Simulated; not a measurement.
# F4Cu4O4H4, r2SCAN: a self-consistent calculation at fixed positions

Program: an electronic-structure code (development build), plane waves with its own PAW datasets. The cell is strained, with displaced atoms. It was generated, and needn't be a real material.

## Input

Lengths are in Å, energies in eV and positions fractional. Keys for the starting density, mixing and convergence are left out.

```yaml
crystal:
  lattice:
    - [5.311044, 0.015623, -0.049049]
    - [0.018791, 6.291861, -0.02971]
    - [-2.0214, -0.027599, 4.672781]
  atoms:
    - { symbol: F, position: [0.351514, 0.377478, 0.729817] }
    - { symbol: F, position: [0.10608, 0.885355, 0.265534] }
    - { symbol: F, position: [0.628456, 0.610044, 0.264611] }
    - { symbol: F, position: [0.881006, 0.100876, 0.727685] }
    - { symbol: Cu, position: [0.215802, 0.134585, 0.953688] }
    - { symbol: Cu, position: [0.258396, 0.627783, 0.023044] }
    - { symbol: Cu, position: [0.722161, 0.877031, 0.024912] }
    - { symbol: Cu, position: [0.764584, 0.397801, 0.015458] }
    - { symbol: O, position: [0.14987, 0.357893, 0.145667] }
    - { symbol: O, position: [0.33662, 0.862253, 0.823181] }
    - { symbol: O, position: [0.824309, 0.662977, 0.82639] }
    - { symbol: O, position: [0.671668, 0.130414, 0.178059] }
    - { symbol: H, position: [0.208766, 0.376997, 0.387985] }
    - { symbol: H, position: [0.274403, 0.865832, 0.60006] }
    - { symbol: H, position: [0.775005, 0.633504, 0.608218] }
    - { symbol: H, position: [0.702709, 0.145425, 0.37768] }
kpoints:
  mp_grid: { grid: [4, 3, 4], shift: [0.0, 0.0, 0.0] }
magnetization:
  spin_polarized: false
scf:
  occupations: { method: methfessel_paxton, width: 0.0134 }
  lower_state_search: "off"
hamiltonian:
  pseudopotentials: { kind: paw }
  xc: r2scan
basis:
  ecutwfc: 500
```

## Result

- Free energy: -32097.6543 eV per cell, -2006.1034 eV per atom (its zero depends on the PAW datasets)
- Energy extrapolated to zero smearing: -32097.6543 eV per cell
- Valence electrons: 132
- k-points at the start of the run: 26
- Spin: not polarised

Electrons near each atom are the smooth valence density's integral over a sphere (radii in Å: F 0.96, Cu 1.40, O 0.95, H 0.66). The spheres may overlap, only waves up to 11 Å⁻¹ are summed, and the values aren't ionic charges.

| Atom | Electrons |
|---|---|
| F 1 | 6.72 |
| F 2 | 6.72 |
| F 3 | 6.77 |
| F 4 | 6.81 |
| Cu 5 | 19.56 |
| Cu 6 | 18.96 |
| Cu 7 | 19.46 |
| Cu 8 | 18.81 |
| O 9 | 5.82 |
| O 10 | 5.84 |
| O 11 | 5.82 |
| O 12 | 5.89 |
| H 13 | 0.69 |
| H 14 | 0.86 |
| H 15 | 0.86 |
| H 16 | 1.06 |

Long-wave Fourier components of the smooth valence density, as its integral over the cell times exp(-iG·r), in electrons:

| h k l | d, Å | Re | Im |
|---|---|---|---|
| 0 1 0 | 6.292 | -0.62 | 1.88 |
| 1 0 0 | 4.855 | 3.08 | 0.54 |
| 0 0 1 | 4.654 | 70.9 | -1.43 |
| 1 0 -1 | 4.356 | -6.77 | -0.83 |
| 1 1 0 | 3.847 | 2.73 | -5.79 |
| 1 -1 0 | 3.841 | 9.31 | 6.45 |
| 0 1 -1 | 3.758 | -9.08 | -3.33 |
| 0 1 1 | 3.725 | 3.93 | 5.94 |
| 1 1 -1 | 3.599 | -9.48 | -1.61 |
| 1 -1 -1 | 3.564 | -4.51 | -0.33 |
| 0 2 0 | 3.146 | 1.52 | 0.14 |
| 1 0 1 | 2.834 | 8.57 | 1.25 |
| 1 2 0 | 2.642 | -24.0 | 4.82 |
| 1 -2 0 | 2.638 | 24.0 | 8.50 |

This state isn't known to be the ground state.
